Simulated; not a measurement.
# Ta2P2Rb2, PBE0: a self-consistent calculation at fixed positions

Program: an electronic-structure code (development build), plane waves with its own PAW datasets. The cell is a known structure type with other elements put in, then strained and with its atoms displaced. It was generated, and needn't be a real material.

## Input

Lengths are in Å, energies in eV and positions fractional. Keys for the starting density, mixing and convergence are left out.

```yaml
crystal:
  lattice:
    - [4.284461, -0.007342, 0.013024]
    - [-0.007342, 4.283965, -0.005023]
    - [0.024286, -0.009366, 7.997438]
  atoms:
    - { symbol: Ta, position: [0.970999, 0.973394, 0.989061] }
    - { symbol: Ta, position: [0.48619, 0.544293, 0.997758] }
    - { symbol: P, position: [0.027108, 0.488337, 0.18754] }
    - { symbol: P, position: [0.546063, 0.025141, 0.828972] }
    - { symbol: Rb, position: [0.02761, 0.48769, 0.643117] }
    - { symbol: Rb, position: [0.491431, 0.01019, 0.358188] }
kpoints:
  mp_grid: { grid: [3, 3, 1], shift: [0, 0, 0] }
magnetization:
  spin_polarized: false
scf:
  occupations: { method: gaussian, width: 0.244 }
hamiltonian:
  pseudopotentials: { kind: paw }
  xc: pbe0
basis:
  ecutwfc: 420
```

## Result

The hybrid ran on the mesh above. Its free energy and density were then corrected to a 4×4×3 mesh, by adding the change that a PBE run showed between the two meshes.

- Free energy: -27913.2294 eV per cell, -4652.2049 eV per atom (its zero depends on the PAW datasets)
- Valence electrons: 54
- k-points at the start of the run: 5
- Spin: not polarised

Electrons near each atom are the smooth valence density's integral over a sphere (radii in Å: Ta 1.40, P 1.39, Rb 1.40). The spheres may overlap, only waves up to 11 Å⁻¹ are summed, and the values aren't ionic charges.

| Atom | Electrons |
|---|---|
| Ta 1 | 11.36 |
| Ta 2 | 11.25 |
| P 3 | 4.68 |
| P 4 | 5.02 |
| Rb 5 | 7.53 |
| Rb 6 | 7.53 |

Long-wave Fourier components of the smooth valence density, as its integral over the cell times exp(-iG·r), in electrons:

| h k l | d, Å | Re | Im |
|---|---|---|---|
| 0 0 1 | 7.997 | 17.4 | 0.79 |
| 1 0 0 | 4.284 | -0.05 | -0.08 |
| 0 1 0 | 4.284 | 0.19 | 2.52 |
| 0 0 2 | 3.999 | 10.9 | 1.89 |
| 1 0 1 | 3.786 | -0.98 | 5.68 |
| 0 1 -1 | 3.780 | 0.31 | 6.87 |
| 0 1 1 | 3.773 | 0.55 | 0.98 |
| 1 0 -1 | 3.767 | 0.49 | -2.15 |
| 1 -1 0 | 3.034 | 0.62 | 3.80 |
| 1 1 0 | 3.024 | 0.52 | 2.53 |
| 1 0 2 | 2.932 | -1.79 | -8.88 |
| 0 1 -2 | 2.926 | 0.55 | -7.73 |
| 0 1 2 | 2.920 | 0.29 | 14.2 |
| 1 0 -2 | 2.914 | 0.84 | 10.3 |

This state isn't known to be the ground state.
